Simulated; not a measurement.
# K4Ag2Sb2, PBE: a self-consistent calculation at fixed positions

Program: an electronic-structure code (development build), plane waves with its own PAW datasets. The cell matches entry 7209345 of the Crystallography Open Database, at 1.035 times its volume per atom.

## Input

Lengths are in Å, energies in eV and positions fractional. Keys for the starting density, mixing and convergence are left out.

```yaml
crystal:
  lattice:
    - [5.28075, 4.193239, 0.0]
    - [5.28075, -4.193239, 0.0]
    - [0.0, 0.0, -6.353086]
  atoms:
    - { symbol: K, position: [0.6822, 0.9744, 0.76] }
    - { symbol: K, position: [0.3178, 0.0256, 0.26] }
    - { symbol: K, position: [0.9744, 0.6822, 0.24] }
    - { symbol: K, position: [0.0256, 0.3178, 0.74] }
    - { symbol: Ag, position: [0.5023, 0.5023, 0.0] }
    - { symbol: Ag, position: [0.4977, 0.4977, 0.5] }
    - { symbol: Sb, position: [0.237, 0.763, 0.75] }
    - { symbol: Sb, position: [0.763, 0.237, 0.25] }
kpoints:
  mp_grid: { grid: [3, 3, 3], shift: [0.5, 0.5, 0.0] }
magnetization:
  spin_polarized: false
scf:
  occupations: { method: fermi_dirac }
  lower_state_search: "off"
hamiltonian:
  pseudopotentials: { kind: paw }
  xc: pbe
basis:
  ecutwfc: 420
```

## Result

- Free energy: -34304.5426 eV per cell, -4288.0678 eV per atom (its zero depends on the PAW datasets)
- Energy extrapolated to zero smearing: -34304.5423 eV per cell
- Valence electrons: 104
- k-points at the start of the run: 8
- Spin: not polarised

Electrons near each atom are the smooth valence density's integral over a sphere (radii in Å: K 1.40, Ag 1.40, Sb 1.40). The spheres may overlap, only waves up to 11 Å⁻¹ are summed, and the values aren't ionic charges.

| Atom | Electrons |
|---|---|
| K 1 | 7.83 |
| K 2 | 7.83 |
| K 3 | 7.83 |
| K 4 | 7.83 |
| Ag 5 | 18.03 |
| Ag 6 | 18.03 |
| Sb 7 | 13.16 |
| Sb 8 | 13.16 |

Long-wave Fourier components of the smooth valence density, as the integral over the cell of the density times exp(-iG·r), in electrons:

| h k l | d, Å | Re | Im |
|---|---|---|---|
| 0 1 0 | 6.568 | -23.7 | 0.00 |
| 1 0 0 | 6.568 | -23.7 | 0.00 |
| 1 1 0 | 5.281 | 42.3 | 0.00 |
| 0 1 1 | 4.566 | -13.5 | 1.35 |
| 0 1 -1 | 4.566 | 13.5 | 1.35 |
| 1 0 1 | 4.566 | 13.5 | 1.35 |
| 1 0 -1 | 4.566 | -13.5 | 1.35 |
| 1 -1 0 | 4.193 | 1.40 | 0.00 |
| 1 1 1 | 4.061 | 0.00 | 0.45 |
| 1 1 -1 | 4.061 | 0.00 | 0.45 |
| 1 -1 1 | 3.500 | -18.6 | 0.00 |
| 1 -1 -1 | 3.500 | 18.6 | 0.00 |
| 0 2 0 | 3.284 | 11.2 | 0.00 |
| 2 0 0 | 3.284 | 11.2 | 0.00 |

This state isn't known to be the ground state.
